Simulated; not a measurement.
# Na4O8Ni2Ge2, a composed functional: a self-consistent calculation at fixed positions

Program: an electronic-structure code (development build), plane waves with its own PAW datasets. The cell is a slab in vacuum. It was generated, and needn't be a real material.

## Input

Lengths are in Å, energies in eV and positions fractional. Keys for the starting density, mixing and convergence are left out.

```yaml
crystal:
  lattice:
    - [5.830889, 0.0, 0.0]
    - [-0.143374, 5.444788, 0.0]
    - [0.0, 0.0, 23.04321667]
  atoms:
    - { symbol: Na, position: [0.340324, 0.497134, 0.46663917] }
    - { symbol: Na, position: [0.678817, 0.997189, 0.618283] }
    - { symbol: O, position: [0.376468, 0.960948, 0.45072984] }
    - { symbol: O, position: [0.604874, 0.429038, 0.60988283] }
    - { symbol: O, position: [0.145039, 0.416964, 0.55752634] }
    - { symbol: O, position: [0.832247, 0.89664, 0.39907184] }
    - { symbol: O, position: [0.206463, 0.394753, 0.36887211] }
    - { symbol: O, position: [0.766194, 0.882311, 0.52949846] }
    - { symbol: Na, position: [0.207689, 0.994173, 0.53644357] }
    - { symbol: Na, position: [0.773437, 0.500201, 0.38552289] }
    - { symbol: Ni, position: [0.197137, 0.040391, 0.38871622] }
    - { symbol: Ni, position: [0.79887, 0.52779, 0.54323833] }
    - { symbol: O, position: [0.295479, 0.864743, 0.63112789] }
    - { symbol: O, position: [0.697667, 0.346881, 0.46410615] }
    - { symbol: Ge, position: [0.671803, 0.005455, 0.46211569] }
    - { symbol: Ge, position: [0.321873, 0.488859, 0.6220706] }
kpoints:
  mp_grid: { grid: [3, 4, 1], shift: [0.5, 0.5, 0.0] }
magnetization:
  spin_polarized: false
scf:
  occupations: { method: fermi_dirac }
  lower_state_search: "off"
hamiltonian:
  pseudopotentials: { kind: paw }
  xc: { exchange: r2scan, correlation: pbesol }
efield:
  axis: 3
  dipole_correction: true
basis:
  ecutwfc: 500
```

## Result

- Free energy: -30832.5736 eV per cell, -1927.0359 eV per atom (its zero depends on the PAW datasets)
- Energy extrapolated to zero smearing: -30832.3498 eV per cell
- Valence electrons: 148
- k-points at the start of the run: 6
- Spin: not polarised

Electrons near each atom are the smooth valence density's integral over a sphere (radii in Å: Na 1.40, O 0.95, Ni 1.38, Ge 1.40). The spheres may overlap, only waves up to 11 Å⁻¹ are summed, and the values aren't ionic charges.

| Atom | Electrons |
|---|---|
| Na 1 | 8.34 |
| Na 2 | 8.31 |
| O 3 | 5.82 |
| O 4 | 5.75 |
| O 5 | 5.66 |
| O 6 | 5.64 |
| O 7 | 5.45 |
| O 8 | 5.74 |
| Na 9 | 8.35 |
| Na 10 | 8.47 |
| Ni 11 | 17.41 |
| Ni 12 | 17.36 |
| O 13 | 5.51 |
| O 14 | 5.71 |
| Ge 15 | 14.45 |
| Ge 16 | 13.66 |

Long-wave Fourier components of the smooth valence density, as its integral over the cell times exp(-iG·r), in electrons:

| h k l | d, Å | Re | Im |
|---|---|---|---|
| 0 0 1 | 23.043 | -126 | 0.29 |
| 0 0 2 | 11.522 | 70.2 | 0.36 |
| 0 0 3 | 7.681 | -9.52 | -1.62 |
| 1 0 0 | 5.829 | -8.84 | 0.39 |
| 0 0 4 | 5.761 | -29.3 | 1.95 |
| 1 0 1 | 5.651 | 5.42 | -14.8 |
| 1 0 -1 | 5.651 | 9.34 | 5.23 |
| 0 1 0 | 5.445 | -0.13 | -2.72 |
| 0 1 1 | 5.299 | -5.82 | -11.2 |
| 0 1 -1 | 5.299 | 5.40 | 14.9 |
| 1 0 2 | 5.201 | -0.25 | 26.3 |
| 1 0 -2 | 5.201 | -7.69 | 2.97 |
| 0 1 2 | 4.923 | 8.68 | 22.8 |
| 0 1 -2 | 4.923 | -7.13 | -22.3 |

This state isn't known to be the ground state.
